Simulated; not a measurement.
# O8Cd2Be2, PBE: a self-consistent calculation at fixed positions

Program: an electronic-structure code (development build), plane waves with its own PAW datasets. The cell is a known structure type with other elements put in, at an estimated volume. It was generated, and needn't be a real material.

## Input

Lengths are in Å, energies in eV and positions fractional. Keys for the starting density, mixing and convergence are left out.

```yaml
crystal:
  lattice:
    - [0.0, 5.054743, 0.0]
    - [5.054743, 0.0, 0.0]
    - [2.527372, 2.527372, -5.470268]
  atoms:
    - { symbol: O, position: [0.235, 0.345, 0.81] }
    - { symbol: O, position: [0.095, 0.205, 0.31] }
    - { symbol: O, position: [0.955, 0.845, 0.81] }
    - { symbol: O, position: [0.595, 0.485, 0.31] }
    - { symbol: O, position: [0.515, 0.905, 0.69] }
    - { symbol: O, position: [0.655, 0.045, 0.19] }
    - { symbol: O, position: [0.795, 0.405, 0.69] }
    - { symbol: O, position: [0.155, 0.765, 0.19] }
    - { symbol: Cd, position: [0.5, 0.5, 0.0] }
    - { symbol: Cd, position: [0.25, 0.75, 0.5] }
    - { symbol: Be, position: [0.0, 0.0, 0.0] }
    - { symbol: Be, position: [0.75, 0.25, 0.5] }
kpoints:
  mp_grid: { grid: [4, 4, 4], shift: [0.0, 0.0, 0.5] }
magnetization:
  spin_polarized: false
scf:
  occupations: { method: fermi_dirac }
  lower_state_search: "off"
hamiltonian:
  pseudopotentials: { kind: paw }
  xc: pbe
basis:
  ecutwfc: 420
```

## Result

- Free energy: -21217.0930 eV per cell, -1768.0911 eV per atom (its zero depends on the PAW datasets)
- Energy extrapolated to zero smearing: -21216.8079 eV per cell
- Valence electrons: 92
- k-points at the start of the run: 12
- Spin: not polarised

Electrons near each atom are the smooth valence density's integral over a sphere (radii in Å: O 0.95, Cd 1.40, Be 1.31). The spheres may overlap, only waves up to 11 Å⁻¹ are summed, and the values aren't ionic charges.

| Atom | Electrons |
|---|---|
| O 1 | 5.40 |
| O 2 | 5.40 |
| O 3 | 5.40 |
| O 4 | 5.40 |
| O 5 | 5.40 |
| O 6 | 5.40 |
| O 7 | 5.40 |
| O 8 | 5.40 |
| Cd 9 | 18.69 |
| Cd 10 | 18.69 |
| Be 11 | 2.80 |
| Be 12 | 2.80 |

Long-wave Fourier components of the smooth valence density, as its integral over the cell times exp(-iG·r), in electrons:

| h k l | d, Å | Re | Im |
|---|---|---|---|
| 0 1 0 | 4.589 | -13.6 | 13.6 |
| 0 1 1 | 4.589 | -13.6 | -13.6 |
| 1 0 0 | 4.589 | -13.6 | -13.6 |
| 1 0 1 | 4.589 | -13.6 | 13.6 |
| 1 1 0 | 2.992 | 27.7 | 0.00 |
| 1 1 2 | 2.992 | 27.7 | 0.00 |
| 1 -1 1 | 2.992 | 27.7 | 0.00 |
| 1 -1 -1 | 2.992 | 27.7 | 0.00 |
| 0 1 2 | 2.958 | -8.64 | 8.64 |
| 0 1 -1 | 2.958 | -8.64 | -8.64 |
| 1 0 2 | 2.958 | -8.64 | -8.64 |
| 1 0 -1 | 2.958 | -8.64 | 8.64 |
| 0 0 2 | 2.735 | 2.00 | 0.00 |
| 0 2 1 | 2.527 | 6.14 | 0.00 |

This state isn't known to be the ground state.
